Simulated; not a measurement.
# CrO3Tl, r2SCAN +U: a self-consistent calculation at fixed positions

Program: an electronic-structure code (development build), plane waves with its own PAW datasets. The cell is a known structure type with other elements put in, at an estimated volume. It was generated, and needn't be a real material.

## Input

Lengths are in Å, energies in eV and positions fractional. Keys for the starting density, mixing and convergence are left out.

```yaml
crystal:
  lattice:
    - [3.70600047, 0.0, 0.0]
    - [0.0, 3.70600047, 0.0]
    - [0.0, 0.0, 3.70600047]
  atoms:
    - { symbol: Cr, position: [0.0, 0.0, 0.0], spin: 1.0 }
    - { symbol: O, position: [0.5, 0.0, 0.0] }
    - { symbol: O, position: [0.0, 0.5, 0.0] }
    - { symbol: O, position: [0.0, 0.0, 0.5] }
    - { symbol: Tl, position: [0.5, 0.5, 0.5] }
kpoints:
  mp_grid: { grid: [5, 5, 5], shift: [0.0, 0.0, 0.0] }
magnetization:
  spin_polarized: true
scf:
  occupations: { method: fermi_dirac }
hamiltonian:
  pseudopotentials: { kind: paw }
  xc: r2scan
  hubbard:
    projectors: all-electron-ortho-atomic
    sites: [{ species: Cr, l: d, u_eff: 6.47 }]
basis:
  ecutwfc: 500
```

## Result

- Free energy: -16541.4007 eV per cell, -3308.2801 eV per atom (its zero depends on the PAW datasets)
- Energy extrapolated to zero smearing: -16541.3740 eV per cell
- Valence electrons: 45
- k-points at the start of the run: 10
- Spin: collinear
- Total spin moment of the cell: about 2.8 μB

Electrons near each atom are the smooth valence density's integral over a sphere (radii in Å: Cr 1.40, O 0.95, Tl 1.40). The spheres may overlap, only waves up to 11 Å⁻¹ are summed, and the values aren't ionic charges. The spin moments are the program's own, from other spheres that don't overlap.

| Atom | Electrons | Spin moment, μB |
|---|---|---|
| Cr 1 | 15.37 | 2.24 |
| O 2 | 5.81 | -0.05 |
| O 3 | 5.81 | -0.05 |
| O 4 | 5.81 | -0.05 |
| Tl 5 | 11.04 | 0.08 |

Eigenvalues of the Hubbard occupation matrices (spin up; spin down):

- Cr 1 3d: 0.30 0.30 0.95 0.95 0.95; 0.09 0.09 0.09 0.25 0.25

Long-wave Fourier components of the smooth valence density, as its integral over the cell times exp(-iG·r), in electrons:

| h k l | d, Å | Re | Im |
|---|---|---|---|
| 0 0 1 | 3.706 | 7.12 | 0.00 |
| 0 1 0 | 3.706 | 7.12 | 0.00 |
| 1 0 0 | 3.706 | 7.12 | 0.00 |
| 0 1 1 | 2.620 | 10.2 | 0.00 |
| 0 1 -1 | 2.620 | 10.2 | 0.00 |
| 1 0 1 | 2.620 | 10.2 | 0.00 |
| 1 0 -1 | 2.620 | 10.2 | 0.00 |
| 1 1 0 | 2.620 | 10.2 | 0.00 |
| 1 -1 0 | 2.620 | 10.2 | 0.00 |
| 1 1 1 | 2.140 | -7.36 | 0.00 |
| 1 1 -1 | 2.140 | -7.36 | 0.00 |
| 1 -1 1 | 2.140 | -7.36 | 0.00 |
| 1 -1 -1 | 2.140 | -7.36 | 0.00 |
| 0 0 2 | 1.853 | 17.6 | 0.00 |

This state isn't known to be the ground state.
